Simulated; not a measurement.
# Te4In4Br4, PBE: a self-consistent calculation at fixed positions

Program: an electronic-structure code (development build), plane waves with its own PAW datasets. The cell is strained, with displaced atoms. It was generated, and needn't be a real material.

## Input

Lengths are in Å, energies in eV and positions fractional. Keys for the starting density, mixing and convergence are left out.

```yaml
crystal:
  lattice:
    - [7.16315, 0.000293, -3.0e-06]
    - [0.000302, 7.384028, 0.00013]
    - [3.394872, 0.000266, 7.204591]
  atoms:
    - { symbol: Te, position: [0.775309, 0.149317, 0.425967] }
    - { symbol: Te, position: [0.717203, 0.651562, 0.072309] }
    - { symbol: Te, position: [0.289016, 0.865665, 0.529776] }
    - { symbol: Te, position: [0.274402, 0.34984, 0.930629] }
    - { symbol: In, position: [0.872571, 0.280769, 0.098613] }
    - { symbol: In, position: [0.624024, 0.796044, 0.390474] }
    - { symbol: In, position: [0.15548, 0.691845, 0.88251] }
    - { symbol: In, position: [0.352561, 0.203365, 0.619143] }
    - { symbol: Br, position: [0.779316, 0.067584, 0.951131] }
    - { symbol: Br, position: [0.710851, 0.599301, 0.538878] }
    - { symbol: Br, position: [0.264538, 0.894132, 0.094821] }
    - { symbol: Br, position: [0.281122, 0.375287, 0.428966] }
kpoints:
  mp_grid: { grid: [3, 3, 3], shift: [0.5, 0.0, 0.0] }
magnetization:
  spin_polarized: false
scf:
  occupations: { method: fermi_dirac }
  lower_state_search: "off"
hamiltonian:
  pseudopotentials: { kind: paw }
  xc: pbe
basis:
  ecutwfc: 420
```

## Result

- Free energy: -61443.3570 eV per cell, -5120.2798 eV per atom (its zero depends on the PAW datasets)
- Energy extrapolated to zero smearing: -61443.3568 eV per cell
- Valence electrons: 144
- k-points at the start of the run: 14
- Spin: not polarised

Electrons near each atom are the smooth valence density's integral over a sphere (radii in Å: Te 1.40, In 1.40, Br 1.40). The spheres may overlap, only waves up to 11 Å⁻¹ are summed, and the values aren't ionic charges.

| Atom | Electrons |
|---|---|
| Te 1 | 14.24 |
| Te 2 | 14.19 |
| Te 3 | 14.48 |
| Te 4 | 14.28 |
| In 5 | 11.81 |
| In 6 | 12.32 |
| In 7 | 11.43 |
| In 8 | 11.90 |
| Br 9 | 6.29 |
| Br 10 | 6.42 |
| Br 11 | 6.06 |
| Br 12 | 6.32 |

Long-wave Fourier components of the smooth valence density, as its integral over the cell times exp(-iG·r), in electrons:

| h k l | d, Å | Re | Im |
|---|---|---|---|
| 0 1 0 | 7.384 | 2.69 | -0.80 |
| 0 0 1 | 7.205 | -1.07 | -5.20 |
| 1 0 0 | 6.480 | -8.79 | -2.26 |
| 1 0 1 | 6.347 | 55.4 | 0.85 |
| 0 1 1 | 5.157 | -19.3 | -3.96 |
| 0 1 -1 | 5.157 | -26.0 | 2.55 |
| 1 1 0 | 4.870 | -5.00 | -7.13 |
| 1 -1 0 | 4.870 | -1.51 | 8.63 |
| 1 1 1 | 4.814 | -20.8 | 2.54 |
| 1 -1 1 | 4.813 | 20.8 | 4.05 |
| 1 0 -1 | 4.037 | -11.0 | 1.41 |
| 1 0 2 | 3.942 | -0.79 | 2.72 |
| 0 2 0 | 3.692 | -36.3 | -1.09 |
| 0 0 2 | 3.602 | 46.6 | 4.59 |

This state isn't known to be the ground state.
